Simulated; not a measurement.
# Ge6Cd6K3, a composed functional: a self-consistent calculation at fixed positions

Program: an electronic-structure code (development build), plane waves with its own PAW datasets. The cell is a slab in vacuum. It was generated, and needn't be a real material.

## Input

Lengths are in Å, energies in eV and positions fractional. Keys for the starting density, mixing and convergence are left out.

```yaml
crystal:
  lattice:
    - [4.583089, 0.0, 0.0]
    - [0.015848, 4.656283, 0.0]
    - [0.0, 0.0, 28.077967]
  atoms:
    - { symbol: Ge, position: [0.519563, 0.551209, 0.069292] }
    - { symbol: Ge, position: [0.054642, 0.9997, 0.263255] }
    - { symbol: Ge, position: [0.502373, 0.512839, 0.46641] }
    - { symbol: Ge, position: [0.035495, 0.048236, 0.178631] }
    - { symbol: Ge, position: [0.516962, 0.522815, 0.375535] }
    - { symbol: Ge, position: [0.994726, 0.960782, 0.573849] }
    - { symbol: Cd, position: [0.02897, 0.535227, 0.124732] }
    - { symbol: Cd, position: [0.514707, 0.008553, 0.320117] }
    - { symbol: Cd, position: [0.035319, 0.479732, 0.517946] }
    - { symbol: Cd, position: [0.536573, 0.046731, 0.124082] }
    - { symbol: Cd, position: [0.021158, 0.527786, 0.319755] }
    - { symbol: Cd, position: [0.48945, 0.981914, 0.518927] }
    - { symbol: K, position: [0.062929, 0.062881, 0.027343] }
    - { symbol: K, position: [0.534904, 0.539181, 0.223847] }
    - { symbol: K, position: [0.997104, 0.002682, 0.424312] }
kpoints:
  mp_grid: { grid: [4, 4, 1], shift: [0.0, 0.0, 0.0] }
magnetization:
  spin_polarized: false
scf:
  occupations: { method: fermi_dirac, width: 0.014 }
  lower_state_search: "off"
hamiltonian:
  pseudopotentials: { kind: paw }
  xc: { exchange: { pbe: 0.28, slater: 0.72 }, correlation: lyp }
basis:
  ecutwfc: 420
```

## Result

- Free energy: -78437.5498 eV per cell, -5229.1700 eV per atom (its zero depends on the PAW datasets)
- Energy extrapolated to zero smearing: -78437.5467 eV per cell
- Valence electrons: 231
- k-points at the start of the run: 10
- Spin: not polarised

Electrons near each atom are the smooth valence density's integral over a sphere (radii in Å: Ge 1.40, Cd 1.40, K 1.40). The spheres may overlap, only waves up to 11 Å⁻¹ are summed, and the values aren't ionic charges.

| Atom | Electrons |
|---|---|
| Ge 1 | 12.79 |
| Ge 2 | 12.95 |
| Ge 3 | 12.95 |
| Ge 4 | 12.97 |
| Ge 5 | 12.88 |
| Ge 6 | 12.64 |
| Cd 7 | 18.79 |
| Cd 8 | 18.80 |
| Cd 9 | 18.80 |
| Cd 10 | 18.79 |
| Cd 11 | 18.78 |
| Cd 12 | 18.81 |
| K 13 | 7.82 |
| K 14 | 7.87 |
| K 15 | 7.85 |

Long-wave Fourier components of the smooth valence density, as its integral over the cell times exp(-iG·r), in electrons:

| h k l | d, Å | Re | Im |
|---|---|---|---|
| 0 0 1 | 28.078 | -44.4 | -113 |
| 0 0 2 | 14.039 | 25.9 | -27.4 |
| 0 0 3 | 9.359 | -33.5 | -11.1 |
| 0 0 4 | 7.019 | -1.87 | -52.9 |
| 0 0 5 | 5.616 | -59.0 | 41.6 |
| 0 0 6 | 4.680 | 29.7 | 8.43 |
| 0 1 0 | 4.656 | 6.04 | 5.30 |
| 0 1 1 | 4.593 | 2.62 | -5.31 |
| 0 1 -1 | 4.593 | 1.26 | -7.44 |
| 1 0 0 | 4.583 | 5.01 | -8.88 |
| 1 0 1 | 4.523 | -1.18 | 3.81 |
| 1 0 -1 | 4.523 | 5.56 | 0.73 |
| 0 1 2 | 4.420 | -16.4 | -16.1 |
| 0 1 -2 | 4.420 | -11.2 | 19.3 |

This state isn't known to be the ground state.
